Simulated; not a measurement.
# Mg4Li4N4, RPBE: a self-consistent calculation at fixed positions

Program: an electronic-structure code (development build), plane waves with its own PAW datasets. The cell is strained, with displaced atoms. It was generated, and needn't be a real material.

## Input

Lengths are in Å, energies in eV and positions fractional. Keys for the starting density, mixing and convergence are left out.

```yaml
crystal:
  lattice:
    - [7.273483, -0.201, 0.000941]
    - [-0.098468, 3.5859, -0.036737]
    - [0.000659, -0.052527, 5.245702]
  atoms:
    - { symbol: Mg, position: [0.150307, 0.180135, 0.014427] }
    - { symbol: Mg, position: [0.360705, 0.783055, 0.53122] }
    - { symbol: Mg, position: [0.620678, 0.300278, 0.484578] }
    - { symbol: Mg, position: [0.808791, 0.736807, 0.006463] }
    - { symbol: Li, position: [0.070731, 0.302389, 0.523016] }
    - { symbol: Li, position: [0.415762, 0.785989, 0.041439] }
    - { symbol: Li, position: [0.608706, 0.306808, 0.964013] }
    - { symbol: Li, position: [0.869872, 0.805013, 0.493163] }
    - { symbol: "N", position: [0.40791, 0.252845, 0.296302] }
    - { symbol: "N", position: [0.116523, 0.784276, 0.796253] }
    - { symbol: "N", position: [0.871141, 0.287598, 0.239823] }
    - { symbol: "N", position: [0.618122, 0.774636, 0.726405] }
kpoints:
  mp_grid: { grid: [3, 5, 4], shift: [0.5, 0.0, 0.5] }
magnetization:
  spin_polarized: false
scf:
  occupations: { method: fermi_dirac }
  lower_state_search: "off"
hamiltonian:
  pseudopotentials: { kind: paw }
  xc: rpbe
basis:
  ecutwfc: 420
```

## Result

- Free energy: -10074.8404 eV per cell, -839.5700 eV per atom (its zero depends on the PAW datasets)
- Energy extrapolated to zero smearing: -10074.8404 eV per cell
- Valence electrons: 72
- k-points at the start of the run: 30
- Spin: not polarised

Electrons near each atom are the smooth valence density's integral over a sphere (radii in Å: Mg 1.40, Li 1.40, N 1.02). The spheres may overlap, only waves up to 11 Å⁻¹ are summed, and the values aren't ionic charges.

| Atom | Electrons |
|---|---|
| Mg 1 | 9.54 |
| Mg 2 | 9.39 |
| Mg 3 | 9.89 |
| Mg 4 | 9.42 |
| Li 5 | 3.04 |
| Li 6 | 3.13 |
| Li 7 | 3.30 |
| Li 8 | 3.13 |
| N 9 | 4.86 |
| N 10 | 4.79 |
| N 11 | 4.77 |
| N 12 | 4.88 |

Long-wave Fourier components of the smooth valence density, as the integral over the cell of the density times exp(-iG·r), in electrons:

| h k l | d, Å | Re | Im |
|---|---|---|---|
| 1 0 0 | 7.265 | -4.65 | 2.41 |
| 0 0 1 | 5.245 | -0.36 | -0.15 |
| 1 0 -1 | 4.254 | 12.4 | 0.96 |
| 1 0 1 | 4.251 | 16.1 | 0.57 |
| 2 0 0 | 3.633 | -4.15 | -2.32 |
| 0 1 0 | 3.581 | 2.07 | 0.95 |
| 1 -1 0 | 3.285 | 3.31 | -5.75 |
| 1 1 0 | 3.144 | 0.56 | -7.18 |
| 2 0 -1 | 2.987 | -19.1 | -3.18 |
| 0 1 -1 | 2.986 | 17.9 | -0.13 |
| 2 0 1 | 2.986 | 5.56 | -4.02 |
| 0 1 1 | 2.930 | -11.6 | 3.92 |
| 1 -1 1 | 2.807 | 14.9 | -0.70 |
| 1 -1 -1 | 2.761 | 18.4 | -0.25 |

This state isn't known to be the ground state.
